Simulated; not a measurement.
# Rb4O6Te2, a composed functional: a self-consistent calculation at fixed positions

Program: an electronic-structure code (development build), plane waves with its own PAW datasets. The cell is a known structure type with other elements put in, then strained and with its atoms displaced. It was generated, and needn't be a real material.

## Input

Lengths are in Å, energies in eV and positions fractional. Keys for the starting density, mixing and convergence are left out.

```yaml
crystal:
  lattice:
    - [3.191679, 5.558424, 0.058881]
    - [-3.485155, 5.727862, 0.077383]
    - [-0.020829, 0.08857, 6.936394]
  atoms:
    - { symbol: Rb, position: [0.042196, 0.989688, 0.004571] }
    - { symbol: O, position: [0.300967, 0.098386, 0.25668] }
    - { symbol: O, position: [0.59674, 0.28794, 0.282236] }
    - { symbol: O, position: [0.1122, 0.584263, 0.267563] }
    - { symbol: O, position: [0.759111, 0.88427, 0.756155] }
    - { symbol: O, position: [0.394604, 0.698458, 0.740389] }
    - { symbol: O, position: [0.892027, 0.356113, 0.753912] }
    - { symbol: Rb, position: [0.330907, 0.35541, 0.600861] }
    - { symbol: Rb, position: [0.674169, 0.664188, 0.354785] }
    - { symbol: Te, position: [0.364274, 0.332315, 0.132522] }
    - { symbol: Te, position: [0.68404, 0.648592, 0.836813] }
    - { symbol: Rb, position: [0.997448, 0.992382, 0.506861] }
kpoints:
  mp_grid: { grid: [3, 3, 3], shift: [0.0, 0.0, 0.0] }
magnetization:
  spin_polarized: false
scf:
  occupations: { method: gaussian, width: 0.0632 }
  lower_state_search: "off"
hamiltonian:
  pseudopotentials: { kind: paw }
  xc: { exchange: { b88: 0.75, rpw86: 0.25 }, correlation: vwn5 }
basis:
  ecutwfc: 420
```

## Result

- Free energy: -30919.9416 eV per cell, -2576.6618 eV per atom (its zero depends on the PAW datasets)
- Energy extrapolated to zero smearing: -30919.9416 eV per cell
- Valence electrons: 104
- k-points at the start of the run: 14
- Spin: not polarised

Electrons near each atom are the smooth valence density's integral over a sphere (radii in Å: Rb 1.40, O 0.95, Te 1.40). The spheres may overlap, only waves up to 11 Å⁻¹ are summed, and the values aren't ionic charges.

| Atom | Electrons |
|---|---|
| Rb 1 | 7.51 |
| O 2 | 5.66 |
| O 3 | 5.86 |
| O 4 | 5.69 |
| O 5 | 5.67 |
| O 6 | 5.74 |
| O 7 | 5.72 |
| Rb 8 | 7.52 |
| Rb 9 | 7.51 |
| Te 10 | 14.95 |
| Te 11 | 14.83 |
| Rb 12 | 7.52 |

Long-wave Fourier components of the smooth valence density, as its integral over the cell times exp(-iG·r), in electrons:

| h k l | d, Å | Re | Im |
|---|---|---|---|
| 0 0 1 | 6.935 | 3.97 | 0.33 |
| 0 1 0 | 5.874 | -11.1 | -0.85 |
| 1 1 0 | 5.636 | -4.45 | 1.96 |
| 1 0 0 | 5.616 | -8.68 | 0.39 |
| 0 1 1 | 4.520 | -21.0 | -1.45 |
| 0 1 -1 | 4.445 | 16.9 | 0.38 |
| 1 1 1 | 4.428 | 16.3 | 0.80 |
| 1 0 1 | 4.382 | -22.6 | 3.84 |
| 1 0 -1 | 4.347 | 16.5 | -4.89 |
| 1 1 -1 | 4.322 | -21.8 | -4.20 |
| 0 0 2 | 3.467 | -24.6 | 1.78 |
| 1 2 0 | 3.348 | 27.8 | -2.72 |
| 1 -1 0 | 3.335 | 30.3 | -4.73 |
| 2 1 0 | 3.204 | 26.4 | -5.53 |

This state isn't known to be the ground state.
